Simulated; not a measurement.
# Sn2Y2Hg2, a composed functional: a self-consistent calculation at fixed positions

Program: an electronic-structure code (development build), plane waves with its own PAW datasets. The cell is a known structure type with other elements put in, then strained and with its atoms displaced. It was generated, and needn't be a real material.

## Input

Lengths are in Å, energies in eV and positions fractional. Keys for the starting density, mixing and convergence are left out.

```yaml
crystal:
  lattice:
    - [2.507171, 4.114943, -0.048924]
    - [-2.283441, 3.985772, -0.063724]
    - [0.02354, -0.10344, 7.747982]
  atoms:
    - { symbol: Sn, position: [0.655217, 0.653252, 0.477387] }
    - { symbol: Sn, position: [0.350861, 0.320849, 0.965195] }
    - { symbol: "Y", position: [0.988753, 0.995335, 0.261359] }
    - { symbol: "Y", position: [0.985877, 0.997364, 0.746325] }
    - { symbol: Hg, position: [0.672242, 0.680969, 0.049233] }
    - { symbol: Hg, position: [0.335779, 0.332517, 0.573664] }
kpoints:
  mp_grid: { grid: [3, 3, 1], shift: [0, 0, 0] }
magnetization:
  spin_polarized: false
scf:
  occupations: { method: fermi_dirac }
hamiltonian:
  pseudopotentials: { kind: paw }
  xc:
    exchange: pbe
    correlation: pbe
    exx: { coeff: 0.187, omega: 0.201 }
basis:
  ecutwfc: 420
```

## Result

The hybrid ran on the mesh above. Its free energy and density were then corrected to a 4×5×3 mesh, by adding the change that a PBE run showed between the two meshes.

- Free energy: -47389.8589 eV per cell, -7898.3098 eV per atom (its zero depends on the PAW datasets)
- Valence electrons: 90
- k-points at the start of the run: 5
- Spin: not polarised

Electrons near each atom are the smooth valence density's integral over a sphere (radii in Å: Sn 1.40, Y 1.40, Hg 1.40). The spheres may overlap, only waves up to 11 Å⁻¹ are summed, and the values aren't ionic charges.

| Atom | Electrons |
|---|---|
| Sn 1 | 12.37 |
| Sn 2 | 12.36 |
| Y 3 | 8.79 |
| Y 4 | 8.84 |
| Hg 5 | 18.75 |
| Hg 6 | 18.79 |

Long-wave Fourier components of the smooth valence density, as its integral over the cell times exp(-iG·r), in electrons:

| h k l | d, Å | Re | Im |
|---|---|---|---|
| 0 0 1 | 7.746 | -0.02 | 3.62 |
| 1 0 0 | 4.221 | -12.9 | 1.82 |
| 1 1 0 | 4.045 | -11.3 | 2.01 |
| 0 1 0 | 4.023 | -10.3 | 0.10 |
| 0 0 2 | 3.873 | 26.2 | -13.0 |
| 1 0 -1 | 3.719 | -12.9 | 9.62 |
| 1 0 1 | 3.694 | 11.5 | 6.20 |
| 1 1 -1 | 3.627 | 8.58 | -4.27 |
| 0 1 -1 | 3.600 | -11.1 | 8.89 |
| 1 1 1 | 3.546 | -15.5 | -6.13 |
| 0 1 1 | 3.542 | 13.7 | 6.03 |
| 1 0 -2 | 2.865 | -25.1 | -3.27 |
| 1 0 2 | 2.842 | -27.4 | 7.54 |
| 1 1 -2 | 2.837 | -26.7 | -10.2 |

This state isn't known to be the ground state.
